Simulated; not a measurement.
# SnCoS4Cu2, r2SCAN: a self-consistent calculation at fixed positions

Program: an electronic-structure code (development build), plane waves with its own PAW datasets. The cell is strained, with displaced atoms. It was generated, and needn't be a real material.

## Input

Lengths are in Å, energies in eV and positions fractional. Keys for the starting density, mixing and convergence are left out.

```yaml
crystal:
  lattice:
    - [-0.046427, 5.309502, 0.037425]
    - [5.19737, -0.046427, 0.024871]
    - [2.550605, 2.594121, -5.30376]
  atoms:
    - { symbol: Sn, position: [0.461797, 0.493394, 0.059609], spin: 0.6 }
    - { symbol: Co, position: [0.023282, 0.05162, 0.978069], spin: -2.0 }
    - { symbol: S, position: [0.369635, 0.385067, 0.718211], spin: 0.6 }
    - { symbol: S, position: [0.630104, 0.102991, 0.223704], spin: 0.6 }
    - { symbol: S, position: [0.891683, 0.88559, 0.760137], spin: 0.6 }
    - { symbol: S, position: [0.139034, 0.676076, 0.198477], spin: 0.6 }
    - { symbol: Cu, position: [0.751502, 0.270004, 0.467834], spin: -2.0 }
    - { symbol: Cu, position: [0.248089, 0.770154, 0.470267], spin: -2.0 }
kpoints:
  mp_grid: { grid: [4, 4, 4], shift: [0.0, 0.0, 0.0] }
magnetization:
  spin_polarized: true
scf:
  occupations: { method: fermi_dirac }
  lower_state_search: "off"
hamiltonian:
  pseudopotentials: { kind: paw }
  xc: r2scan
basis:
  ecutwfc: 500
```

## Result

- Free energy: -28057.0695 eV per cell, -3507.1337 eV per atom (its zero depends on the PAW datasets)
- Valence electrons: 93
- Spin: collinear
- Total spin moment of the cell: about -2.9 μB

Electrons near each atom are the smooth valence density's integral over a sphere (radii in Å: Sn 1.40, Co 1.39, S 1.32, Cu 1.40). The spheres may overlap, only waves up to 11 Å⁻¹ are summed, and the values aren't ionic charges. The spin moments are the program's own, from other spheres that don't overlap.

| Atom | Electrons | Spin moment, μB |
|---|---|---|
| Sn 1 | 12.68 | -0.01 |
| Co 2 | 17.12 | -2.01 |
| S 3 | 5.55 | -0.09 |
| S 4 | 5.70 | -0.06 |
| S 5 | 5.46 | -0.09 |
| S 6 | 5.90 | -0.05 |
| Cu 7 | 18.57 | -0.09 |
| Cu 8 | 18.89 | -0.09 |

Long-wave Fourier components of the smooth valence density, as the integral over the cell of the density times exp(-iG·r), in electrons:

| h k l | d, Å | Re | Im |
|---|---|---|---|
| 0 0 1 | 5.334 | -6.71 | -8.35 |
| 1 0 0 | 4.780 | 4.76 | -5.31 |
| 1 0 1 | 4.726 | 5.58 | 2.30 |
| 0 1 0 | 4.690 | 4.81 | -3.89 |
| 0 1 1 | 4.654 | 5.94 | 0.80 |
| 1 -1 0 | 3.747 | -8.61 | 0.26 |
| 1 1 1 | 3.681 | -9.25 | -6.70 |
| 1 -1 -1 | 3.071 | 47.6 | -7.88 |
| 1 -1 1 | 3.062 | 46.1 | 22.3 |
| 1 1 0 | 3.054 | 49.7 | 3.50 |
| 1 1 2 | 3.006 | 49.6 | -8.40 |
| 1 0 -1 | 2.974 | 5.47 | -8.36 |
| 0 1 -1 | 2.948 | 3.87 | -7.08 |
| 1 0 2 | 2.935 | 3.73 | 5.91 |

This state isn't known to be the ground state.
